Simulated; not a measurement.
# VTi7O16, PBE +U: a self-consistent calculation at fixed positions

Program: an electronic-structure code (development build), plane waves with its own PAW datasets. The cell is a crystal's, with a point defect. It was generated, and needn't be a real material.

## Input

Lengths are in Å, energies in eV and positions fractional. Keys for the starting density, mixing and convergence are left out.

```yaml
crystal:
  lattice:
    - [4.65371908, 4.65371908, 0.0]
    - [-4.65371908, 4.65371908, 0.0]
    - [0.0, 0.0, 6.00329762]
  atoms:
    - { symbol: V, position: [0.0, 0.0, 0.0], spin: 1.0 }
    - { symbol: Ti, position: [0.0, 0.0, 0.5] }
    - { symbol: Ti, position: [0.5, 0.5, 0.0] }
    - { symbol: Ti, position: [0.5, 0.5, 0.5] }
    - { symbol: Ti, position: [0.5, 0.0, 0.25] }
    - { symbol: Ti, position: [0.5, 0.0, 0.75] }
    - { symbol: Ti, position: [0.0, 0.5, 0.25] }
    - { symbol: Ti, position: [0.0, 0.5, 0.75] }
    - { symbol: O, position: [0.304, 0.0, 0.0] }
    - { symbol: O, position: [0.304, 0.0, 0.5] }
    - { symbol: O, position: [0.804, 0.5, 0.0] }
    - { symbol: O, position: [0.804, 0.5, 0.5] }
    - { symbol: O, position: [0.696, 0.0, 0.0] }
    - { symbol: O, position: [0.696, 0.0, 0.5] }
    - { symbol: O, position: [0.196, 0.5, 0.0] }
    - { symbol: O, position: [0.196, 0.5, 0.5] }
    - { symbol: O, position: [0.5, 0.696, 0.25] }
    - { symbol: O, position: [0.5, 0.696, 0.75] }
    - { symbol: O, position: [0.0, 0.196, 0.25] }
    - { symbol: O, position: [0.0, 0.196, 0.75] }
    - { symbol: O, position: [0.5, 0.304, 0.25] }
    - { symbol: O, position: [0.5, 0.304, 0.75] }
    - { symbol: O, position: [0.0, 0.804, 0.25] }
    - { symbol: O, position: [0.0, 0.804, 0.75] }
kpoints:
  mp_grid: { grid: [3, 3, 3], shift: [0.0, 0.0, 0.0] }
magnetization:
  spin_polarized: true
scf:
  occupations: { method: fermi_dirac, width: 0.0207 }
hamiltonian:
  pseudopotentials: { kind: paw }
  xc: pbe
  hubbard:
    projectors: all-electron-ortho-atomic
    sites: [{ species: V, l: d, u_eff: 5.18 }]
basis:
  ecutwfc: 420
```

## Result

- Free energy: -29515.2887 eV per cell, -1229.8037 eV per atom (its zero depends on the PAW datasets)
- Energy extrapolated to zero smearing: -29515.2887 eV per cell
- Valence electrons: 193
- k-points at the start of the run: 8
- Spin: collinear
- Total spin moment of the cell: about 1.1 μB

Electrons near each atom are the smooth valence density's integral over a sphere (radii in Å: V 1.40, Ti 1.40, O 0.95). The spheres may overlap, only waves up to 11 Å⁻¹ are summed, and the values aren't ionic charges. The spin moments are the program's own, from other spheres that don't overlap.

| Atom | Electrons | Spin moment, μB |
|---|---|---|
| V 1 | 12.72 | 0.89 |
| Ti 2 | 11.70 | 0.01 |
| Ti 3 | 11.69 | 0.00 |
| Ti 4 | 11.69 | 0.00 |
| Ti 5 | 11.69 | 0.00 |
| Ti 6 | 11.69 | 0.00 |
| Ti 7 | 11.70 | 0.01 |
| Ti 8 | 11.70 | 0.01 |
| O 9 | 5.73 | -0.03 |
| O 10 | 5.73 | 0.00 |
| O 11 | 5.73 | 0.00 |
| O 12 | 5.73 | 0.00 |
| O 13 | 5.73 | -0.03 |
| O 14 | 5.73 | 0.00 |
| O 15 | 5.73 | 0.00 |
| O 16 | 5.73 | 0.00 |
| O 17 | 5.73 | 0.00 |
| O 18 | 5.73 | 0.00 |
| O 19 | 5.73 | -0.01 |
| O 20 | 5.73 | -0.01 |
| O 21 | 5.73 | 0.00 |
| O 22 | 5.73 | 0.00 |
| O 23 | 5.73 | -0.01 |
| O 24 | 5.73 | -0.01 |

Eigenvalues of the Hubbard occupation matrices (spin up; spin down):

- V 1 3d: 0.19 0.19 0.33 0.35 0.99; 0.08 0.14 0.14 0.29 0.30

Long-wave Fourier components of the smooth valence density, as its integral over the cell times exp(-iG·r), in electrons:

| h k l | d, Å | Re | Im |
|---|---|---|---|
| 0 1 0 | 6.581 | 0.97 | 0.00 |
| 1 0 0 | 6.581 | 1.03 | 0.00 |
| 0 0 1 | 6.003 | 0.99 | 0.00 |
| 1 1 0 | 4.654 | 1.00 | 0.00 |
| 1 -1 0 | 4.654 | 1.00 | 0.00 |
| 0 1 1 | 4.435 | 0.95 | 0.00 |
| 0 1 -1 | 4.435 | 0.95 | 0.00 |
| 1 0 1 | 4.435 | 1.00 | 0.00 |
| 1 0 -1 | 4.435 | 1.00 | 0.00 |
| 1 1 1 | 3.678 | 0.97 | 0.00 |
| 1 1 -1 | 3.678 | 0.97 | 0.00 |
| 1 -1 1 | 3.678 | 0.97 | 0.00 |
| 1 -1 -1 | 3.678 | 0.97 | 0.00 |
| 0 2 0 | 3.291 | 69.9 | 0.00 |

This state isn't known to be the ground state.
